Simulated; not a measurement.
# K2Ga2S4, r2SCAN: a self-consistent calculation at fixed positions

Program: an electronic-structure code (development build), plane waves with its own PAW datasets. The cell is a known structure type with other elements put in, then strained and with its atoms displaced. It was generated, and needn't be a real material.

## Input

Lengths are in Å, energies in eV and positions fractional. Keys for the starting density, mixing and convergence are left out.

```yaml
crystal:
  lattice:
    - [0.112528, 5.966308, -0.059045]
    - [6.089206, 0.112528, -0.068394]
    - [3.162051, 3.092239, -5.561544]
  atoms:
    - { symbol: K, position: [0.973904, 0.007358, 0.976239] }
    - { symbol: K, position: [0.806087, 0.261607, 0.455333] }
    - { symbol: Ga, position: [0.558447, 0.483986, 0.977089] }
    - { symbol: Ga, position: [0.24773, 0.788981, 0.501308] }
    - { symbol: S, position: [0.369378, 0.387222, 0.767924] }
    - { symbol: S, position: [0.550147, 0.146069, 0.254981] }
    - { symbol: S, position: [0.896849, 0.828775, 0.754866] }
    - { symbol: S, position: [0.23286, 0.635702, 0.254232] }
kpoints:
  mp_grid: { grid: [4, 4, 4], shift: [0.5, 0.5, 0.5] }
magnetization:
  spin_polarized: false
scf:
  occupations: { method: gaussian, width: 0.0589 }
  lower_state_search: "off"
hamiltonian:
  pseudopotentials: { kind: paw }
  xc: r2scan
basis:
  ecutwfc: 500
```

## Result

- Free energy: -14294.8014 eV per cell, -1786.8502 eV per atom (its zero depends on the PAW datasets)
- Energy extrapolated to zero smearing: -14294.8014 eV per cell
- Valence electrons: 68
- k-points at the start of the run: 32
- Spin: not polarised

Electrons near each atom are the smooth valence density's integral over a sphere (radii in Å: K 1.40, Ga 1.40, S 1.32). The spheres may overlap, only waves up to 11 Å⁻¹ are summed, and the values aren't ionic charges.

| Atom | Electrons |
|---|---|
| K 1 | 8.04 |
| K 2 | 7.96 |
| Ga 3 | 12.19 |
| Ga 4 | 12.21 |
| S 5 | 5.27 |
| S 6 | 5.63 |
| S 7 | 5.55 |
| S 8 | 5.34 |

Long-wave Fourier components of the smooth valence density, as the integral over the cell of the density times exp(-iG·r), in electrons:

| h k l | d, Å | Re | Im |
|---|---|---|---|
| 0 0 1 | 5.496 | 0.50 | 0.66 |
| 0 1 1 | 5.373 | -9.51 | -7.06 |
| 1 0 1 | 5.283 | -7.44 | 12.9 |
| 0 1 0 | 5.275 | -3.43 | 3.13 |
| 1 0 0 | 5.200 | -4.18 | -3.21 |
| 1 1 1 | 4.340 | -1.25 | 2.30 |
| 1 -1 0 | 4.182 | 0.36 | -5.43 |
| 1 1 2 | 3.456 | 27.7 | -11.2 |
| 1 1 0 | 3.358 | 29.7 | 5.55 |
| 1 -1 -1 | 3.331 | 26.6 | -16.8 |
| 1 -1 1 | 3.325 | 30.3 | 12.5 |
| 0 1 2 | 3.170 | 2.72 | 0.85 |
| 1 0 2 | 3.148 | -2.86 | 0.92 |
| 0 1 -1 | 3.109 | -3.51 | -4.00 |

This state isn't known to be the ground state.
